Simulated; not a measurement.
# Ni2Cs2Br6, PBE with spin-orbit coupling: a self-consistent calculation at fixed positions

Program: an electronic-structure code (development build), plane waves with its own PAW datasets. The cell is a known structure type with other elements put in, at an estimated volume. It was generated, and needn't be a real material.

## Input

Lengths are in Å, energies in eV and positions fractional. Keys for the starting density, mixing and convergence are left out.

```yaml
crystal:
  lattice:
    - [3.66746, 6.352224, 0.0]
    - [-3.66746, 6.352224, 0.0]
    - [0.0, 0.0, 6.26516]
  atoms:
    - { symbol: Ni, position: [0.0, 0.0, 0.0] }
    - { symbol: Ni, position: [0.0, 0.0, 0.5] }
    - { symbol: Cs, position: [0.3333, 0.3334, 0.75] }
    - { symbol: Cs, position: [0.6666, 0.6667, 0.25] }
    - { symbol: Br, position: [0.157, 0.686, 0.25] }
    - { symbol: Br, position: [0.314, 0.843, 0.75] }
    - { symbol: Br, position: [0.157, 0.157, 0.25] }
    - { symbol: Br, position: [0.843, 0.314, 0.75] }
    - { symbol: Br, position: [0.686, 0.157, 0.25] }
    - { symbol: Br, position: [0.843, 0.843, 0.75] }
kpoints:
  mp_grid: { grid: [3, 3, 3], shift: [0.0, 0.0, 0.5] }
magnetization:
  noncollinear: true
  spin_orbit: true
scf:
  occupations: { method: fermi_dirac, width: 0.0206 }
hamiltonian:
  pseudopotentials: { kind: paw_fr }
  xc: pbe
total_charge: 1
basis:
  ecutwfc: 420
```

## Result

- Free energy: -39745.1687 eV per cell, -3974.5169 eV per atom (its zero depends on the PAW datasets)
- Energy extrapolated to zero smearing: -39745.1566 eV per cell
- Valence electrons: 95
- k-points at the start of the run: 8
- Spin: spinor wavefunctions, with every site's spin moment under 0.01 μB

Electrons near each atom are the smooth valence density's integral over a sphere (radii in Å: Ni 1.38, Cs 1.40, Br 1.40). The spheres may overlap, only waves up to 11 Å⁻¹ are summed, and the values aren't ionic charges.

| Atom | Electrons |
|---|---|
| Ni 1 | 17.30 |
| Ni 2 | 17.30 |
| Cs 3 | 6.66 |
| Cs 4 | 6.66 |
| Br 5 | 6.02 |
| Br 6 | 6.02 |
| Br 7 | 6.02 |
| Br 8 | 6.02 |
| Br 9 | 6.02 |
| Br 10 | 6.02 |

Long-wave Fourier components of the smooth valence density, as its integral over the cell times exp(-iG·r), in electrons:

| h k l | d, Å | Re | Im |
|---|---|---|---|
| 1 0 0 | 6.352 | 34.7 | 0.00 |
| 0 1 0 | 6.352 | 34.7 | 0.00 |
| 1 1 0 | 6.352 | 34.7 | 0.00 |
| 1 0 1 | 4.461 | 2.16 | 0.00 |
| 1 0 -1 | 4.461 | -2.16 | 0.00 |
| 0 1 1 | 4.461 | 2.16 | 0.00 |
| 0 1 -1 | 4.461 | -2.16 | 0.00 |
| 1 1 1 | 4.461 | -2.16 | 0.00 |
| 1 1 -1 | 4.461 | 2.16 | 0.00 |
| 1 -1 0 | 3.667 | 30.0 | 0.01 |
| 2 1 0 | 3.667 | 30.0 | 0.00 |
| 1 2 0 | 3.667 | 30.0 | 0.00 |
| 2 0 0 | 3.176 | 15.1 | 0.00 |
| 0 2 0 | 3.176 | 15.1 | 0.00 |

A later search on this cell and these settings reached a state 68 meV per atom lower, so the state above isn't the ground state.
